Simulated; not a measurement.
# Ca2As4, r2SCAN: a self-consistent calculation at fixed positions

Program: an electronic-structure code (development build), plane waves with its own PAW datasets. The cell is disordered. It was generated, and needn't be a real material.

## Input

Lengths are in Å, energies in eV and positions fractional. Keys for the starting density, mixing and convergence are left out.

```yaml
crystal:
  lattice:
    - [4.657642, -0.095784, -0.906755]
    - [-0.483272, 5.956588, -0.159981]
    - [0.331521, 1.569191, 4.513716]
  atoms:
    - { symbol: Ca, position: [0.825168, 0.882801, 0.641015] }
    - { symbol: Ca, position: [0.542933, 0.478458, 0.143531] }
    - { symbol: As, position: [0.542835, 0.0209, 0.056443] }
    - { symbol: As, position: [0.116239, 0.771376, 0.220316] }
    - { symbol: As, position: [0.073169, 0.348027, 0.484189] }
    - { symbol: As, position: [0.002635, 0.256913, 0.004917] }
kpoints:
  mp_grid: { grid: [4, 3, 4], shift: [0.0, 0.0, 0.5] }
magnetization:
  spin_polarized: false
scf:
  occupations: { method: fermi_dirac, width: 0.0117 }
  lower_state_search: "off"
hamiltonian:
  pseudopotentials: { kind: paw }
  xc: r2scan
basis:
  ecutwfc: 500
```

## Result

- Free energy: -23103.1747 eV per cell, -3850.5291 eV per atom (its zero depends on the PAW datasets)
- Energy extrapolated to zero smearing: -23103.1744 eV per cell
- Valence electrons: 80
- k-points at the start of the run: 24
- Spin: not polarised

Electrons near each atom are the smooth valence density's integral over a sphere (radii in Å: Ca 1.40, As 1.40). The spheres may overlap, only waves up to 11 Å⁻¹ are summed, and the values aren't ionic charges.

| Atom | Electrons |
|---|---|
| Ca 1 | 8.57 |
| Ca 2 | 8.61 |
| As 3 | 14.23 |
| As 4 | 14.25 |
| As 5 | 14.36 |
| As 6 | 14.30 |

Long-wave Fourier components of the smooth valence density, as its integral over the cell times exp(-iG·r), in electrons:

| h k l | d, Å | Re | Im |
|---|---|---|---|
| 0 1 0 | 5.700 | 4.71 | -8.33 |
| 1 0 0 | 4.703 | 17.3 | -2.13 |
| 0 0 1 | 4.555 | 13.9 | -18.3 |
| 0 1 1 | 4.196 | 15.6 | -0.42 |
| 1 -1 0 | 3.744 | -7.72 | 14.5 |
| 1 1 0 | 3.521 | -7.70 | 0.70 |
| 1 0 -1 | 3.441 | -3.18 | 2.34 |
| 1 -1 -1 | 3.363 | 0.52 | -12.7 |
| 0 1 -1 | 3.144 | 4.14 | -7.81 |
| 1 0 1 | 3.126 | -21.0 | 4.61 |
| 1 1 1 | 2.941 | 7.30 | -12.9 |
| 0 2 0 | 2.850 | -7.28 | 17.1 |
| 0 2 1 | 2.806 | 2.99 | -9.61 |
| 1 1 -1 | 2.653 | 2.59 | 4.27 |

This state isn't known to be the ground state.
